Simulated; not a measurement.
# Ni4Ca2, a composed functional: a self-consistent calculation at fixed positions

Program: an electronic-structure code (development build), plane waves with its own PAW datasets. The cell is a known structure type with other elements put in, at an estimated volume. It was generated, and needn't be a real material.

## Input

Lengths are in Å, energies in eV and positions fractional. Keys for the starting density, mixing and convergence are left out.

```yaml
crystal:
  lattice:
    - [0.0, 3.54885, 3.54885]
    - [3.54885, 0.0, 3.54885]
    - [3.54885, 3.54885, 0.0]
  atoms:
    - { symbol: Ni, position: [0.625, 0.625, 0.625] }
    - { symbol: Ni, position: [0.125, 0.625, 0.625] }
    - { symbol: Ni, position: [0.625, 0.625, 0.125] }
    - { symbol: Ni, position: [0.625, 0.125, 0.625] }
    - { symbol: Ca, position: [0.0, 0.0, 0.0] }
    - { symbol: Ca, position: [0.25, 0.25, 0.25] }
kpoints:
  mp_grid: { grid: [5, 5, 5], shift: [0.0, 0.0, 0.0] }
magnetization:
  spin_polarized: false
scf:
  occupations: { method: fermi_dirac }
  lower_state_search: "off"
hamiltonian:
  pseudopotentials: { kind: paw }
  xc:
    exchange: { pbe: { weight: 1.0, kappa: 1.025, mu: 0.2226 } }
    correlation: lda
basis:
  ecutwfc: 420
```

## Result

- Free energy: -27177.3391 eV per cell, -4529.5565 eV per atom (its zero depends on the PAW datasets)
- Energy extrapolated to zero smearing: -27177.2620 eV per cell
- Valence electrons: 92
- k-points at the start of the run: 10
- Spin: not polarised

Electrons near each atom are the smooth valence density's integral over a sphere (radii in Å: Ni 1.38, Ca 1.40). The spheres may overlap, only waves up to 11 Å⁻¹ are summed, and the values aren't ionic charges.

| Atom | Electrons |
|---|---|
| Ni 1 | 17.76 |
| Ni 2 | 17.76 |
| Ni 3 | 17.76 |
| Ni 4 | 17.76 |
| Ca 5 | 8.59 |
| Ca 6 | 8.59 |

Long-wave Fourier components of the smooth valence density, as its integral over the cell times exp(-iG·r), in electrons:

| h k l | d, Å | Re | Im |
|---|---|---|---|
| 0 1 0 | 4.098 | -14.7 | 14.7 |
| 1 0 0 | 4.098 | -14.7 | 14.7 |
| 1 1 1 | 4.098 | -14.7 | -14.7 |
| 0 0 1 | 4.098 | -14.7 | 14.7 |
| 1 1 2 | 2.509 | 9.50 | 0.00 |
| 1 -1 0 | 2.509 | 9.50 | 0.00 |
| 0 1 -1 | 2.509 | 9.50 | 0.00 |
| 1 0 -1 | 2.509 | 9.50 | 0.00 |
| 1 2 1 | 2.509 | 9.50 | 0.00 |
| 2 1 1 | 2.509 | 9.50 | 0.00 |
| 0 2 1 | 2.140 | 19.7 | 19.7 |
| 1 2 2 | 2.140 | 19.7 | -19.7 |
| 2 0 1 | 2.140 | 19.7 | 19.7 |
| 2 1 2 | 2.140 | 19.7 | -19.7 |

This state isn't known to be the ground state.
